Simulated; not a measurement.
# Hf6Hg8, PBE: a self-consistent calculation at fixed positions

Program: an electronic-structure code (development build), plane waves with its own PAW datasets. The cell is a known structure type with other elements put in, then strained and with its atoms displaced. It was generated, and needn't be a real material.

## Input

Lengths are in Å, energies in eV and positions fractional. Keys for the starting density, mixing and convergence are left out.

```yaml
crystal:
  lattice:
    - [-3.972647, 3.925348, 3.979519]
    - [3.948936, -3.942211, 3.972671]
    - [3.972469, 3.942033, -3.996382]
  atoms:
    - { symbol: Hf, position: [0.249914, 0.620266, 0.374804] }
    - { symbol: Hf, position: [0.401383, 0.259335, 0.665145] }
    - { symbol: Hf, position: [0.754895, 0.879264, 0.139431] }
    - { symbol: Hf, position: [0.125536, 0.748656, 0.871869] }
    - { symbol: Hf, position: [0.619885, 0.353921, 0.23324] }
    - { symbol: Hf, position: [0.876562, 0.137673, 0.739042] }
    - { symbol: Hg, position: [0.143917, 0.120973, 0.131859] }
    - { symbol: Hg, position: [0.884989, 0.514344, 0.006201] }
    - { symbol: Hg, position: [0.500919, 0.005999, 0.373316] }
    - { symbol: Hg, position: [0.002242, 0.877682, 0.49388] }
    - { symbol: Hg, position: [0.370155, 0.485106, 0.98814] }
    - { symbol: Hg, position: [0.626162, 0.634467, 0.636277] }
    - { symbol: Hg, position: [0.001074, 0.381151, 0.512812] }
    - { symbol: Hg, position: [0.483291, 0.987614, 0.870128] }
kpoints:
  mp_grid: { grid: [3, 3, 3], shift: [0.5, 0.5, 0.0] }
magnetization:
  spin_polarized: false
scf:
  occupations: { method: fermi_dirac }
  lower_state_search: "off"
hamiltonian:
  pseudopotentials: { kind: paw }
  xc: pbe
basis:
  ecutwfc: 420
```

## Result

- Free energy: -204822.2115 eV per cell, -14630.1580 eV per atom (its zero depends on the PAW datasets)
- Energy extrapolated to zero smearing: -204822.0446 eV per cell
- Valence electrons: 316
- k-points at the start of the run: 14
- Spin: not polarised

Electrons near each atom are the smooth valence density's integral over a sphere (radii in Å: Hf 1.40, Hg 1.40). The spheres may overlap, only waves up to 11 Å⁻¹ are summed, and the values aren't ionic charges.

| Atom | Electrons |
|---|---|
| Hf 1 | 24.34 |
| Hf 2 | 24.46 |
| Hf 3 | 24.35 |
| Hf 4 | 24.52 |
| Hf 5 | 24.38 |
| Hf 6 | 24.33 |
| Hg 7 | 19.08 |
| Hg 8 | 19.21 |
| Hg 9 | 19.16 |
| Hg 10 | 19.16 |
| Hg 11 | 19.24 |
| Hg 12 | 19.06 |
| Hg 13 | 19.20 |
| Hg 14 | 19.24 |

Long-wave Fourier components of the smooth valence density, as its integral over the cell times exp(-iG·r), in electrons:

| h k l | d, Å | Re | Im |
|---|---|---|---|
| 1 0 -1 | 5.629 | -7.20 | -2.55 |
| 0 1 -1 | 5.605 | -5.22 | 3.68 |
| 0 1 0 | 5.595 | 0.23 | -2.19 |
| 1 -1 0 | 5.582 | -4.80 | -5.07 |
| 0 0 1 | 5.582 | 3.65 | 4.38 |
| 1 0 0 | 5.581 | -2.36 | -2.35 |
| 1 1 -1 | 3.976 | -9.85 | -0.72 |
| 1 -1 -1 | 3.961 | 3.68 | -9.22 |
| 1 -1 1 | 3.934 | 4.39 | -9.16 |
| 1 1 -2 | 3.250 | -3.01 | -25.7 |
| 1 0 -2 | 3.241 | -11.1 | -21.7 |
| 2 0 -1 | 3.240 | 9.61 | -28.7 |
| 0 2 -1 | 3.237 | -10.4 | 31.3 |
| 2 -1 -1 | 3.236 | -6.36 | 27.8 |

This state isn't known to be the ground state.
